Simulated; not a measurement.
# Sb2Co2, r2SCAN: a self-consistent calculation at fixed positions

Program: an electronic-structure code (development build), plane waves with its own PAW datasets. The cell is strained, with displaced atoms. It was generated, and needn't be a real material.

## Input

Lengths are in Å, energies in eV and positions fractional. Keys for the starting density, mixing and convergence are left out.

```yaml
crystal:
  lattice:
    - [3.79007, 0.006103, -0.018273]
    - [-1.88975, 3.366467, 0.044668]
    - [-0.024233, 0.054409, 4.867393]
  atoms:
    - { symbol: Sb, position: [0.252414, 0.658317, 0.242436] }
    - { symbol: Sb, position: [0.684106, 0.342055, 0.751362] }
    - { symbol: Co, position: [0.949467, 0.037814, 0.97591] }
    - { symbol: Co, position: [0.983606, 0.024359, 0.534504] }
kpoints:
  mp_grid: { grid: [5, 5, 4], shift: [0.5, 0.5, 0.0] }
magnetization:
  spin_polarized: false
scf:
  occupations: { method: fermi_dirac }
  lower_state_search: "off"
hamiltonian:
  pseudopotentials: { kind: paw }
  xc: r2scan
basis:
  ecutwfc: 500
```

## Result

- Free energy: -23259.9082 eV per cell, -5814.9771 eV per atom (its zero depends on the PAW datasets)
- Energy extrapolated to zero smearing: -23259.8628 eV per cell
- Valence electrons: 64
- k-points at the start of the run: 51
- Spin: not polarised

Electrons near each atom are the smooth valence density's integral over a sphere (radii in Å: Sb 1.40, Co 1.39). The spheres may overlap, only waves up to 11 Å⁻¹ are summed, and the values aren't ionic charges.

| Atom | Electrons |
|---|---|
| Sb 1 | 13.34 |
| Sb 2 | 13.68 |
| Co 3 | 17.60 |
| Co 4 | 17.44 |

Long-wave Fourier components of the smooth valence density, as the integral over the cell of the density times exp(-iG·r), in electrons:

| h k l | d, Å | Re | Im |
|---|---|---|---|
| 0 0 1 | 4.866 | 0.85 | 5.55 |
| 0 1 0 | 3.369 | 15.7 | -5.23 |
| 1 0 0 | 3.308 | 21.9 | 4.73 |
| 1 -1 0 | 3.299 | 11.0 | 7.74 |
| 0 1 1 | 2.799 | 14.5 | 3.62 |
| 1 -1 -1 | 2.755 | -11.5 | -2.89 |
| 0 1 -1 | 2.742 | -14.9 | -5.10 |
| 1 0 1 | 2.738 | -17.0 | 3.38 |
| 1 0 -1 | 2.733 | 16.1 | 1.05 |
| 1 -1 1 | 2.706 | 8.02 | 9.82 |
| 0 0 2 | 2.433 | 6.21 | -1.94 |
| 0 1 2 | 1.993 | 24.4 | -4.42 |
| 1 -1 -2 | 1.976 | 24.0 | 9.68 |
| 1 0 2 | 1.962 | 18.3 | 2.86 |

This state isn't known to be the ground state. Spin polarisation was switched off, and a magnetic state may lie much lower.
